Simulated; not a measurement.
# Nb5Pd4P4, a composed functional: a self-consistent calculation at fixed positions

Program: an electronic-structure code (development build), plane waves with its own PAW datasets. The cell is strained, with displaced atoms. It was generated, and needn't be a real material.

## Input

Lengths are in Å, energies in eV and positions fractional. Keys for the starting density, mixing and convergence are left out.

```yaml
crystal:
  lattice:
    - [0.020378, 0.003405, 3.576872]
    - [5.109816, -5.148318, 1.812482]
    - [5.121188, 5.180067, -1.754742]
  atoms:
    - { symbol: Nb, position: [0.001151, 0.008902, 0.991893] }
    - { symbol: Nb, position: [0.380579, 0.957291, 0.686954] }
    - { symbol: Nb, position: [0.346874, 0.31956, 0.927055] }
    - { symbol: Nb, position: [0.63458, 0.066616, 0.300274] }
    - { symbol: Nb, position: [0.715931, 0.684763, 0.071303] }
    - { symbol: Pd, position: [0.124219, 0.286198, 0.531302] }
    - { symbol: Pd, position: [0.4126, 0.466314, 0.293682] }
    - { symbol: Pd, position: [0.879217, 0.724523, 0.494756] }
    - { symbol: Pd, position: [0.587699, 0.521896, 0.705968] }
    - { symbol: P, position: [0.26014, 0.810525, 0.302972] }
    - { symbol: P, position: [0.057824, 0.69023, 0.81865] }
    - { symbol: P, position: [0.741903, 0.169161, 0.696035] }
    - { symbol: P, position: [0.935635, 0.291236, 0.18643] }
kpoints:
  mp_grid: { grid: [5, 3, 3], shift: [0.5, 0.0, 0.5] }
magnetization:
  spin_polarized: false
scf:
  occupations: { method: fermi_dirac, width: 0.042 }
  lower_state_search: "off"
hamiltonian:
  pseudopotentials: { kind: paw }
  xc: { exchange: r2scan, correlation: pbesol }
basis:
  ecutwfc: 500
```

## Result

- Free energy: -53884.9207 eV per cell, -4144.9939 eV per atom (its zero depends on the PAW datasets)
- Energy extrapolated to zero smearing: -53884.9059 eV per cell
- Valence electrons: 157
- k-points at the start of the run: 23
- Spin: not polarised

Electrons near each atom are the smooth valence density's integral over a sphere (radii in Å: Nb 1.40, Pd 1.40, P 1.39). The spheres may overlap, only waves up to 11 Å⁻¹ are summed, and the values aren't ionic charges.

| Atom | Electrons |
|---|---|
| Nb 1 | 11.66 |
| Nb 2 | 11.65 |
| Nb 3 | 11.46 |
| Nb 4 | 11.48 |
| Nb 5 | 11.39 |
| Pd 6 | 17.82 |
| Pd 7 | 17.75 |
| Pd 8 | 17.76 |
| Pd 9 | 17.78 |
| P 10 | 5.26 |
| P 11 | 5.35 |
| P 12 | 5.68 |
| P 13 | 5.43 |

Long-wave Fourier components of the smooth valence density, as its integral over the cell times exp(-iG·r), in electrons:

| h k l | d, Å | Re | Im |
|---|---|---|---|
| 0 0 1 | 7.292 | -17.2 | 3.02 |
| 0 1 0 | 7.247 | -14.5 | -3.06 |
| 0 1 -1 | 5.166 | 8.34 | -0.24 |
| 0 1 1 | 5.115 | 8.14 | -0.51 |
| 0 0 2 | 3.646 | 1.55 | -4.27 |
| 0 2 0 | 3.624 | 3.20 | 0.05 |
| 1 1 0 | 3.388 | -6.32 | 4.40 |
| 1 0 0 | 3.382 | -8.60 | 1.63 |
| 1 1 -1 | 3.378 | -4.56 | 2.28 |
| 1 0 -1 | 3.364 | -7.25 | 1.04 |
| 0 1 -2 | 3.270 | 3.59 | 2.57 |
| 0 2 -1 | 3.258 | 11.5 | -3.53 |
| 0 1 2 | 3.244 | 14.1 | 2.86 |
| 0 2 1 | 3.232 | 9.30 | -1.19 |

This state isn't known to be the ground state.
